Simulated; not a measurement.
# Cl6S8Si2, PBE: a self-consistent calculation at fixed positions

Program: an electronic-structure code (development build), plane waves with its own PAW datasets. The cell is a known structure type with other elements put in, then strained and with its atoms displaced. It was generated, and needn't be a real material.

## Input

Lengths are in Å, energies in eV and positions fractional. Keys for the starting density, mixing and convergence are left out.

```yaml
crystal:
  lattice:
    - [7.167432, -0.096784, -0.092998]
    - [-0.111317, 8.275926, 0.051288]
    - [-0.088967, 0.042659, 6.907017]
  atoms:
    - { symbol: Cl, position: [0.164547, 0.000734, 0.496252] }
    - { symbol: Cl, position: [0.839578, 0.495663, 0.997422] }
    - { symbol: S, position: [0.326734, 0.257143, 0.375819] }
    - { symbol: S, position: [0.669779, 0.246929, 0.864918] }
    - { symbol: S, position: [0.672622, 0.7507, 0.85808] }
    - { symbol: S, position: [0.333458, 0.742611, 0.367224] }
    - { symbol: Si, position: [0.818858, 0.00322, 0.99651] }
    - { symbol: Si, position: [0.180176, 0.498972, 0.504854] }
    - { symbol: Cl, position: [0.335947, 0.240595, 0.983527] }
    - { symbol: Cl, position: [0.662099, 0.250715, 0.484093] }
    - { symbol: Cl, position: [0.674318, 0.746295, 0.486022] }
    - { symbol: Cl, position: [0.331317, 0.757914, 0.991488] }
    - { symbol: S, position: [0.833825, 0.005584, 0.3562] }
    - { symbol: S, position: [0.174821, 0.497565, 0.863352] }
    - { symbol: S, position: [0.14241, 0.000304, 0.871945] }
    - { symbol: S, position: [0.855117, 0.49869, 0.375026] }
kpoints:
  mp_grid: { grid: [3, 2, 3], shift: [0.0, 0.0, 0.5] }
magnetization:
  spin_polarized: false
scf:
  occupations: { method: fermi_dirac }
  lower_state_search: "off"
hamiltonian:
  pseudopotentials: { kind: paw }
  xc: pbe
basis:
  ecutwfc: 420
```

## Result

- Free energy: -14952.0363 eV per cell, -934.5023 eV per atom (its zero depends on the PAW datasets)
- Energy extrapolated to zero smearing: -14951.7370 eV per cell
- Valence electrons: 98
- k-points at the start of the run: 10
- Spin: not polarised

Electrons near each atom are the smooth valence density's integral over a sphere (radii in Å: Cl 1.28, S 1.32, Si 1.40). The spheres may overlap, only waves up to 11 Å⁻¹ are summed, and the values aren't ionic charges.

| Atom | Electrons |
|---|---|
| Cl 1 | 6.07 |
| Cl 2 | 6.06 |
| S 3 | 5.01 |
| S 4 | 5.01 |
| S 5 | 4.98 |
| S 6 | 5.00 |
| Si 7 | 2.91 |
| Si 8 | 2.94 |
| Cl 9 | 6.07 |
| Cl 10 | 6.07 |
| Cl 11 | 6.06 |
| Cl 12 | 6.06 |
| S 13 | 5.00 |
| S 14 | 5.00 |
| S 15 | 5.00 |
| S 16 | 5.00 |

Long-wave Fourier components of the smooth valence density, as its integral over the cell times exp(-iG·r), in electrons:

| h k l | d, Å | Re | Im |
|---|---|---|---|
| 0 1 0 | 8.273 | 0.14 | -0.59 |
| 1 0 0 | 7.164 | -1.73 | -0.07 |
| 0 0 1 | 6.905 | -0.35 | 0.27 |
| 1 -1 0 | 5.489 | 0.07 | -4.46 |
| 1 1 0 | 5.345 | 0.03 | -4.18 |
| 0 1 1 | 5.332 | -4.27 | -0.30 |
| 0 1 -1 | 5.271 | -4.58 | 0.23 |
| 1 0 -1 | 5.036 | -0.70 | -4.42 |
| 1 0 1 | 4.909 | 0.99 | -4.76 |
| 1 -1 -1 | 4.355 | -3.91 | -0.90 |
| 1 1 -1 | 4.250 | -2.11 | 0.09 |
| 1 -1 1 | 4.240 | -3.12 | 0.77 |
| 1 1 1 | 4.204 | -2.47 | -0.69 |
| 0 2 0 | 4.137 | -5.89 | -0.33 |

This state isn't known to be the ground state.
